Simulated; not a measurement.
# Ge2Ni2Sm2, PBE: a self-consistent calculation at fixed positions

Program: an electronic-structure code (development build), plane waves with its own PAW datasets. The cell is a crystal's, with a point defect. It was generated, and needn't be a real material.

## Input

Lengths are in Å, energies in eV and positions fractional. Keys for the starting density, mixing and convergence are left out.

```yaml
crystal:
  lattice:
    - [3.907806, 0.002691, -0.003159]
    - [0.002691, 3.909568, -0.002607]
    - [-0.005942, -0.004904, 7.331417]
  atoms:
    - { symbol: Ge, position: [0.809889, 0.26533, 0.007539] }
    - { symbol: Ni, position: [0.223889, 0.739971, 0.989436], spin: 2.0 }
    - { symbol: Ni, position: [0.297796, 0.334606, 0.282999], spin: 2.0 }
    - { symbol: Ge, position: [0.689271, 0.782025, 0.716813] }
    - { symbol: Sm, position: [0.271102, 0.308895, 0.664316], spin: 5.0 }
    - { symbol: Sm, position: [0.796154, 0.71729, 0.329682], spin: 5.0 }
kpoints:
  mp_grid: { grid: [5, 5, 3], shift: [0.5, 0.5, 0.0] }
magnetization:
  spin_polarized: true
  magnetic_field: 228.37
scf:
  occupations: { method: fermi_dirac }
hamiltonian:
  pseudopotentials: { kind: paw }
  xc: pbe
basis:
  ecutwfc: 420
```

## Result

- Free energy: -36758.6971 eV per cell, -6126.4495 eV per atom (its zero depends on the PAW datasets)
- Energy extrapolated to zero smearing: -36758.4398 eV per cell
- Valence electrons: 96
- k-points at the start of the run: 38
- Spin: collinear
- Total spin moment of the cell: about 11.3 μB

Electrons near each atom are the smooth valence density's integral over a sphere (radii in Å: Ge 1.40, Ni 1.38, Sm 1.40). The spheres may overlap, only waves up to 11 Å⁻¹ are summed, and the values aren't ionic charges. The spin moments are the program's own, from other spheres that don't overlap.

| Atom | Electrons | Spin moment, μB |
|---|---|---|
| Ge 1 | 12.86 | 0.00 |
| Ni 2 | 17.50 | -0.07 |
| Ni 3 | 17.69 | -0.17 |
| Ge 4 | 13.20 | 0.00 |
| Sm 5 | 14.05 | 5.30 |
| Sm 6 | 14.01 | 5.31 |

Long-wave Fourier components of the smooth valence density, as the integral over the cell of the density times exp(-iG·r), in electrons:

| h k l | d, Å | Re | Im |
|---|---|---|---|
| 0 0 1 | 7.331 | 9.74 | -3.72 |
| 0 1 0 | 3.910 | -13.7 | 2.43 |
| 1 0 0 | 3.908 | -0.45 | -9.32 |
| 0 0 2 | 3.666 | -8.63 | 2.17 |
| 0 1 -1 | 3.452 | 9.26 | -3.32 |
| 1 0 -1 | 3.451 | 12.2 | 0.01 |
| 0 1 1 | 3.448 | -5.35 | 12.6 |
| 1 0 1 | 3.446 | 2.34 | -6.53 |
| 1 1 0 | 2.766 | -11.9 | 11.3 |
| 1 -1 0 | 2.762 | 13.4 | 7.37 |
| 0 1 -2 | 2.676 | 12.0 | 7.39 |
| 1 0 -2 | 2.676 | 13.3 | -3.56 |
| 0 1 2 | 2.672 | -2.32 | 2.84 |
| 1 0 2 | 2.671 | 9.18 | 1.52 |

This state isn't known to be the ground state. An open f shell has many self-consistent states, and a run often ends in a higher one.
